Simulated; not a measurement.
# CeAu2In, a composed functional: a self-consistent calculation at fixed positions

Program: an electronic-structure code (development build), plane waves with its own PAW datasets. The cell is a known structure type with other elements put in, then strained and with its atoms displaced. It was generated, and needn't be a real material.

## Input

Lengths are in Å, energies in eV and positions fractional. Keys for the starting density, mixing and convergence are left out.

```yaml
crystal:
  lattice:
    - [0.054376, 3.392164, 3.715271]
    - [3.654568, -0.009045, 3.778691]
    - [3.579528, 3.380545, 0.065995]
  atoms:
    - { symbol: Ce, position: [0.022082, 0.976609, 0.012416] }
    - { symbol: Au, position: [0.295745, 0.239002, 0.268855] }
    - { symbol: Au, position: [0.743526, 0.794908, 0.728137] }
    - { symbol: In, position: [0.480723, 0.600727, 0.415732] }
kpoints:
  mp_grid: { grid: [5, 4, 5], shift: [0.5, 0.0, 0.5] }
magnetization:
  spin_polarized: false
scf:
  occupations: { method: fermi_dirac }
  lower_state_search: "off"
hamiltonian:
  pseudopotentials: { kind: paw }
  xc: { exchange: pbe, correlation: lda }
basis:
  ecutwfc: 420
```

## Result

- Free energy: -38781.3380 eV per cell, -9695.3345 eV per atom (its zero depends on the PAW datasets)
- Energy extrapolated to zero smearing: -38781.2225 eV per cell
- Valence electrons: 63
- k-points at the start of the run: 51
- Spin: not polarised

Electrons near each atom are the smooth valence density's integral over a sphere (radii in Å: Ce 1.40, Au 1.40, In 1.40). The spheres may overlap, only waves up to 11 Å⁻¹ are summed, and the values aren't ionic charges.

| Atom | Electrons |
|---|---|
| Ce 1 | 9.44 |
| Au 2 | 17.96 |
| Au 3 | 17.97 |
| In 4 | 11.57 |

Long-wave Fourier components of the smooth valence density, as its integral over the cell times exp(-iG·r), in electrons:

| h k l | d, Å | Re | Im |
|---|---|---|---|
| 0 1 0 | 4.161 | 4.35 | 6.17 |
| 1 1 1 | 4.146 | 0.78 | -1.42 |
| 1 0 0 | 4.071 | -7.25 | -1.53 |
| 0 0 1 | 4.052 | -4.98 | -5.34 |
| 1 1 0 | 3.712 | -12.8 | 2.00 |
| 0 1 1 | 3.588 | -12.2 | 2.14 |
| 1 0 1 | 3.391 | -12.7 | 6.67 |
| 1 2 1 | 2.627 | 28.5 | -10.2 |
| 1 0 -1 | 2.535 | 28.7 | -5.35 |
| 2 1 1 | 2.505 | 27.0 | -6.09 |
| 0 1 -1 | 2.502 | 24.0 | -7.20 |
| 1 -1 0 | 2.472 | 25.5 | 3.06 |
| 1 1 2 | 2.457 | 26.3 | -1.11 |
| 1 2 0 | 2.234 | -2.85 | 6.46 |

This state isn't known to be the ground state.
